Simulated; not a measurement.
# V2H4, r2SCAN: a self-consistent calculation at fixed positions

Program: an electronic-structure code (development build), plane waves with its own PAW datasets. The cell is strained, with displaced atoms. It was generated, and needn't be a real material.

## Input

Lengths are in Å, energies in eV and positions fractional. Keys for the starting density, mixing and convergence are left out.

```yaml
crystal:
  lattice:
    - [-2.1774, 4.359263, 2.184396]
    - [2.183662, 0.0028, 2.185058]
    - [2.187212, 2.184912, -0.00075]
  atoms:
    - { symbol: V, position: [0.005105, 0.003732, 0.992456] }
    - { symbol: V, position: [0.486881, 0.485604, 0.03926] }
    - { symbol: H, position: [0.125763, 0.338115, 0.254554] }
    - { symbol: H, position: [0.629964, 0.878367, 0.270391] }
    - { symbol: H, position: [0.385351, 0.10526, 0.7319] }
    - { symbol: H, position: [0.89104, 0.60819, 0.769241] }
kpoints:
  mp_grid: { grid: [4, 7, 7], shift: [0.5, 0.5, 0.5] }
magnetization:
  spin_polarized: false
scf:
  occupations: { method: fermi_dirac }
  lower_state_search: "off"
hamiltonian:
  pseudopotentials: { kind: paw }
  xc: r2scan
basis:
  ecutwfc: 500
```

## Result

- Free energy: -5898.9284 eV per cell, -983.1547 eV per atom (its zero depends on the PAW datasets)
- Energy extrapolated to zero smearing: -5898.8702 eV per cell
- Valence electrons: 30
- k-points at the start of the run: 98
- Spin: not polarised

Electrons near each atom are the smooth valence density's integral over a sphere (radii in Å: V 1.40, H 0.66). The spheres may overlap, only waves up to 11 Å⁻¹ are summed, and the values aren't ionic charges.

| Atom | Electrons |
|---|---|
| V 1 | 12.35 |
| V 2 | 12.33 |
| H 3 | 0.75 |
| H 4 | 0.72 |
| H 5 | 0.76 |
| H 6 | 0.73 |

Long-wave Fourier components of the smooth valence density, as its integral over the cell times exp(-iG·r), in electrons:

| h k l | d, Å | Re | Im |
|---|---|---|---|
| 1 0 0 | 5.037 | 0.07 | -1.27 |
| 0 1 1 | 2.636 | -0.18 | 1.31 |
| 0 1 0 | 2.635 | 0.16 | -0.97 |
| 1 0 1 | 2.634 | 0.28 | 1.41 |
| 0 0 1 | 2.525 | 14.1 | -1.42 |
| 1 1 1 | 2.523 | 14.4 | -0.61 |
| 1 -1 0 | 2.519 | 14.3 | -0.10 |
| 2 0 0 | 2.518 | 14.4 | 0.72 |
| 1 1 0 | 2.185 | 10.4 | 0.61 |
| 1 -1 -1 | 2.184 | 10.4 | 1.40 |
| 2 0 1 | 2.182 | 10.5 | -0.32 |
| 1 0 -1 | 2.006 | 0.40 | -2.25 |
| 2 1 1 | 2.004 | -0.27 | -0.27 |
| 2 -1 0 | 2.000 | 0.05 | -0.76 |

This state isn't known to be the ground state.
